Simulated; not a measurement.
# NaTl3Be2F8, a composed functional: a self-consistent calculation at fixed positions

Program: an electronic-structure code (development build), plane waves with its own PAW datasets. The cell is a known structure type with other elements put in, at an estimated volume. It was generated, and needn't be a real material.

## Input

Lengths are in Å, energies in eV and positions fractional. Keys for the starting density, mixing and convergence are left out.

```yaml
crystal:
  lattice:
    - [5.435965, 0.0, 0.0]
    - [-2.717982, 4.707686, 0.0]
    - [0.0, 0.0, 7.07565]
  atoms:
    - { symbol: Na, position: [0.0, 0.0, 0.0] }
    - { symbol: Tl, position: [0.0, 0.0, 0.5] }
    - { symbol: Tl, position: [0.3333, 0.6667, 0.145] }
    - { symbol: Tl, position: [0.6667, 0.3333, 0.855] }
    - { symbol: Be, position: [0.3333, 0.6667, 0.743] }
    - { symbol: Be, position: [0.6667, 0.3333, 0.257] }
    - { symbol: F, position: [0.3333, 0.6667, 0.542] }
    - { symbol: F, position: [0.6667, 0.3333, 0.458] }
    - { symbol: F, position: [0.188, 0.812, 0.827] }
    - { symbol: F, position: [0.188, 0.376, 0.827] }
    - { symbol: F, position: [0.624, 0.812, 0.827] }
    - { symbol: F, position: [0.812, 0.188, 0.173] }
    - { symbol: F, position: [0.376, 0.188, 0.173] }
    - { symbol: F, position: [0.812, 0.624, 0.173] }
kpoints:
  mp_grid: { grid: [4, 4, 3], shift: [0.0, 0.0, 0.0] }
magnetization:
  spin_polarized: false
scf:
  occupations: { method: gaussian, width: 0.2609 }
  lower_state_search: "off"
hamiltonian:
  pseudopotentials: { kind: paw }
  xc: { exchange: r2scan, correlation: pbesol }
basis:
  ecutwfc: 500
```

## Result

- Free energy: -42601.9499 eV per cell, -3042.9964 eV per atom (its zero depends on the PAW datasets)
- Energy extrapolated to zero smearing: -42601.9499 eV per cell
- Valence electrons: 108
- k-points at the start of the run: 17
- Spin: not polarised

Electrons near each atom are the smooth valence density's integral over a sphere (radii in Å: Na 1.40, Tl 1.40, Be 1.31, F 0.96). The spheres may overlap, only waves up to 11 Å⁻¹ are summed, and the values aren't ionic charges.

| Atom | Electrons |
|---|---|
| Na 1 | 8.77 |
| Tl 2 | 11.10 |
| Tl 3 | 11.23 |
| Tl 4 | 11.23 |
| Be 5 | 7.71 |
| Be 6 | 7.71 |
| F 7 | 6.84 |
| F 8 | 6.84 |
| F 9 | 6.86 |
| F 10 | 6.85 |
| F 11 | 6.85 |
| F 12 | 6.86 |
| F 13 | 6.85 |
| F 14 | 6.85 |

Long-wave Fourier components of the smooth valence density, as its integral over the cell times exp(-iG·r), in electrons:

| h k l | d, Å | Re | Im |
|---|---|---|---|
| 0 0 1 | 7.076 | 16.5 | 0.00 |
| 0 1 0 | 4.708 | 0.73 | 0.00 |
| 1 0 0 | 4.708 | 0.73 | 0.00 |
| 1 -1 0 | 4.708 | 0.71 | 0.00 |
| 0 1 1 | 3.919 | -5.17 | 0.00 |
| 0 1 -1 | 3.919 | 4.35 | 0.00 |
| 1 0 1 | 3.919 | 4.35 | 0.00 |
| 1 0 -1 | 3.919 | -5.17 | 0.00 |
| 1 -1 1 | 3.919 | -5.17 | 0.00 |
| 1 -1 -1 | 3.919 | 4.36 | 0.00 |
| 0 0 2 | 3.538 | -0.16 | 0.00 |
| 0 1 2 | 2.828 | 15.8 | 0.00 |
| 0 1 -2 | 2.828 | 4.54 | 0.00 |
| 1 0 2 | 2.828 | 4.54 | 0.00 |

This state isn't known to be the ground state.
